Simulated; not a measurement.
# O6PtNa2H6Zn, r2SCAN: a self-consistent calculation at fixed positions

Program: an electronic-structure code (development build), plane waves with its own PAW datasets. The cell is a crystal's, with a point defect. It was generated, and needn't be a real material.

## Input

Lengths are in Å, energies in eV and positions fractional. Keys for the starting density, mixing and convergence are left out.

```yaml
crystal:
  lattice:
    - [3.03918, 5.245959, -0.012722]
    - [-3.011474, 5.229963, 0.029049]
    - [-0.034063, 0.007687, 4.928774]
  atoms:
    - { symbol: O, position: [0.298293, 0.724961, 0.247891] }
    - { symbol: O, position: [0.958375, 0.318294, 0.253698] }
    - { symbol: O, position: [0.723095, 0.958583, 0.256874] }
    - { symbol: O, position: [0.719775, 0.267946, 0.756592] }
    - { symbol: O, position: [0.035779, 0.695218, 0.757035] }
    - { symbol: O, position: [0.281892, 0.020376, 0.743883] }
    - { symbol: Pt, position: [0.990811, 0.007004, 0.004714] }
    - { symbol: Na, position: [0.346802, 0.332976, 0.995676] }
    - { symbol: Na, position: [0.662677, 0.679506, 0.998973] }
    - { symbol: H, position: [0.346629, 0.801533, 0.416103] }
    - { symbol: H, position: [0.854377, 0.333343, 0.405535] }
    - { symbol: H, position: [0.801451, 0.860786, 0.399794] }
    - { symbol: H, position: [0.658503, 0.193889, 0.589991] }
    - { symbol: H, position: [0.151168, 0.657199, 0.604036] }
    - { symbol: H, position: [0.205789, 0.136038, 0.583094] }
    - { symbol: Zn, position: [0.523105, 0.962109, 0.505783] }
kpoints:
  mp_grid: { grid: [4, 4, 4], shift: [0.5, 0.0, 0.0] }
magnetization:
  spin_polarized: false
scf:
  occupations: { method: methfessel_paxton, width: 0.2501 }
  lower_state_search: "off"
hamiltonian:
  pseudopotentials: { kind: paw }
  xc: r2scan
total_charge: -1
basis:
  ecutwfc: 500
```

## Result

- Free energy: -22335.5251 eV per cell, -1395.9703 eV per atom (its zero depends on the PAW datasets)
- Energy extrapolated to zero smearing: -22335.5246 eV per cell
- Valence electrons: 91
- k-points at the start of the run: 32
- Spin: not polarised

Electrons near each atom are the smooth valence density's integral over a sphere (radii in Å: O 0.95, Pt 1.40, Na 1.40, H 0.66, Zn 1.40). The spheres may overlap, only waves up to 11 Å⁻¹ are summed, and the values aren't ionic charges.

| Atom | Electrons |
|---|---|
| O 1 | 5.76 |
| O 2 | 5.85 |
| O 3 | 6.08 |
| O 4 | 5.77 |
| O 5 | 5.83 |
| O 6 | 5.92 |
| Pt 7 | 17.17 |
| Na 8 | 8.35 |
| Na 9 | 8.42 |
| H 10 | 0.91 |
| H 11 | 1.10 |
| H 12 | 1.38 |
| H 13 | 0.84 |
| H 14 | 1.04 |
| H 15 | 1.03 |
| Zn 16 | 12.80 |

Long-wave Fourier components of the smooth valence density, as its integral over the cell times exp(-iG·r), in electrons:

| h k l | d, Å | Re | Im |
|---|---|---|---|
| 1 0 0 | 5.251 | 2.72 | 3.02 |
| 1 1 0 | 5.238 | 3.04 | -0.80 |
| 0 1 0 | 5.227 | 23.5 | 2.96 |
| 0 0 1 | 4.928 | 16.2 | 0.17 |
| 1 0 -1 | 3.612 | 10.3 | 0.13 |
| 0 1 1 | 3.610 | -0.86 | -1.75 |
| 1 1 1 | 3.595 | 12.1 | 1.82 |
| 1 1 -1 | 3.584 | 17.2 | 1.94 |
| 1 0 1 | 3.575 | 16.9 | -0.75 |
| 0 1 -1 | 3.562 | -7.08 | -2.80 |
| 2 1 0 | 3.031 | 21.5 | -0.94 |
| 1 -1 0 | 3.025 | 1.61 | 4.81 |
| 1 2 0 | 3.017 | 2.29 | -4.57 |
| 2 0 0 | 2.626 | 3.02 | 0.50 |

This state isn't known to be the ground state.
